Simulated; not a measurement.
# PbNiF6, a composed functional: a self-consistent calculation at fixed positions

Program: an electronic-structure code (development build), plane waves with its own PAW datasets. The cell matches entry 1527520 of the Crystallography Open Database, at 0.998 times its volume per atom.

## Input

Lengths are in Å, energies in eV and positions fractional. Keys for the starting density, mixing and convergence are left out.

```yaml
crystal:
  lattice:
    - [2.60339368, 1.50307259, 4.6637924]
    - [-2.60339368, 1.50307259, 4.6637924]
    - [0.0, -3.00613519, 4.6637924]
  atoms:
    - { symbol: Pb, position: [0.5, 0.5, 0.5] }
    - { symbol: Ni, position: [0.0, 0.0, 0.0] }
    - { symbol: F, position: [0.239, 0.619, 0.902] }
    - { symbol: F, position: [0.902, 0.239, 0.619] }
    - { symbol: F, position: [0.619, 0.902, 0.239] }
    - { symbol: F, position: [0.761, 0.381, 0.098] }
    - { symbol: F, position: [0.098, 0.761, 0.381] }
    - { symbol: F, position: [0.381, 0.098, 0.761] }
kpoints:
  mp_grid: { grid: [4, 4, 4], shift: [0.5, 0.5, 0.5] }
magnetization:
  spin_polarized: false
scf:
  occupations: { method: fermi_dirac, width: 0.1198 }
  lower_state_search: "off"
hamiltonian:
  pseudopotentials: { kind: paw }
  xc:
    exchange: { pbe: { weight: 1.0, kappa: 1.228, mu: 0.2703 } }
    correlation: pbe
basis:
  ecutwfc: 420
```

## Result

- Free energy: -22757.7086 eV per cell, -2844.7136 eV per atom (its zero depends on the PAW datasets)
- Energy extrapolated to zero smearing: -22757.5971 eV per cell
- Valence electrons: 74
- k-points at the start of the run: 12
- Spin: not polarised

Electrons near each atom are the smooth valence density's integral over a sphere (radii in Å: Pb 1.40, Ni 1.38, F 0.96). The spheres may overlap, only waves up to 11 Å⁻¹ are summed, and the values aren't ionic charges.

| Atom | Electrons |
|---|---|
| Pb 1 | 12.10 |
| Ni 2 | 17.79 |
| F 3 | 6.70 |
| F 4 | 6.70 |
| F 5 | 6.70 |
| F 6 | 6.70 |
| F 7 | 6.70 |
| F 8 | 6.70 |

Long-wave Fourier components of the smooth valence density, as its integral over the cell times exp(-iG·r), in electrons:

| h k l | d, Å | Re | Im |
|---|---|---|---|
| 1 1 1 | 4.664 | 7.78 | 0.00 |
| 0 1 0 | 4.292 | 7.40 | 0.00 |
| 1 0 0 | 4.292 | 7.40 | 0.00 |
| 0 0 1 | 4.292 | 7.40 | 0.00 |
| 1 1 0 | 3.790 | 26.7 | 0.00 |
| 0 1 1 | 3.790 | 26.7 | 0.00 |
| 1 0 1 | 3.790 | 26.7 | 0.00 |
| 1 2 1 | 2.764 | 17.0 | 0.00 |
| 2 1 1 | 2.764 | 17.0 | 0.00 |
| 1 1 2 | 2.764 | 17.0 | 0.00 |
| 0 1 -1 | 2.603 | 4.31 | 0.00 |
| 1 0 -1 | 2.603 | 4.31 | 0.00 |
| 1 -1 0 | 2.603 | 4.31 | 0.00 |
| 2 2 1 | 2.378 | 5.00 | 0.00 |

This state isn't known to be the ground state.
